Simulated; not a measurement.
# CmBi, a composed functional: a self-consistent calculation at fixed positions

Program: an electronic-structure code (development build), plane waves with its own PAW datasets. The cell is a known structure type with other elements put in, at an estimated volume. It was generated, and needn't be a real material.

## Input

Lengths are in Å, energies in eV and positions fractional. Keys for the starting density, mixing and convergence are left out.

```yaml
crystal:
  lattice:
    - [0.0, 3.117944, 3.117944]
    - [3.117944, 0.0, 3.117944]
    - [3.117944, 3.117944, 0.0]
  atoms:
    - { symbol: Cm, position: [0.0, 0.0, 0.0], spin: 7.0 }
    - { symbol: Bi, position: [0.5, 0.5, 0.5] }
kpoints:
  mp_grid: { grid: [3, 3, 3], shift: [0, 0, 0] }
magnetization:
  spin_polarized: true
scf:
  occupations: { method: fermi_dirac, width: 0.0383 }
hamiltonian:
  pseudopotentials: { kind: paw }
  xc:
    exchange: pbe
    correlation: pbe
    exx: { coeff: 0.15, omega: 0.174 }
basis:
  ecutwfc: 420
```

## Result

The hybrid ran on the mesh above. Its free energy and density were then corrected to a 5×5×5 mesh, by adding the change that a PBE run showed between the two meshes.

- Free energy: -28593.2998 eV per cell, -14296.6499 eV per atom (its zero depends on the PAW datasets)
- Valence electrons: 33
- k-points at the start of the run: 4
- Spin: collinear
- Total spin moment of the cell: about 7.1 μB

Electrons near each atom are the smooth valence density's integral over a sphere (radii in Å: Cm 1.40, Bi 1.40). The spheres may overlap, only waves up to 11 Å⁻¹ are summed, and the values aren't ionic charges. The spin moments are the program's own, from other spheres that don't overlap.

| Atom | Electrons | Spin moment, μB |
|---|---|---|
| Cm 1 | 15.32 | 6.91 |
| Bi 2 | 13.16 | -0.06 |

Long-wave Fourier components of the smooth valence density, as its integral over the cell times exp(-iG·r), in electrons:

| h k l | d, Å | Re | Im |
|---|---|---|---|
| 0 1 0 | 3.600 | 1.71 | 0.00 |
| 1 0 0 | 3.600 | 1.71 | 0.00 |
| 1 1 1 | 3.600 | 1.71 | 0.00 |
| 0 0 1 | 3.600 | 1.71 | 0.00 |
| 0 1 1 | 3.118 | 18.1 | 0.00 |
| 1 0 1 | 3.118 | 18.1 | 0.00 |
| 1 1 0 | 3.118 | 18.1 | 0.00 |
| 1 1 2 | 2.205 | 11.6 | 0.00 |
| 1 -1 0 | 2.205 | 11.6 | 0.00 |
| 0 1 -1 | 2.205 | 11.6 | 0.00 |
| 1 0 -1 | 2.205 | 11.6 | 0.00 |
| 1 2 1 | 2.205 | 11.6 | 0.00 |
| 2 1 1 | 2.205 | 11.6 | 0.00 |
| 0 2 1 | 1.880 | 1.13 | 0.00 |

This state isn't known to be the ground state. An open f shell has many self-consistent states, and a run often ends in a higher one.
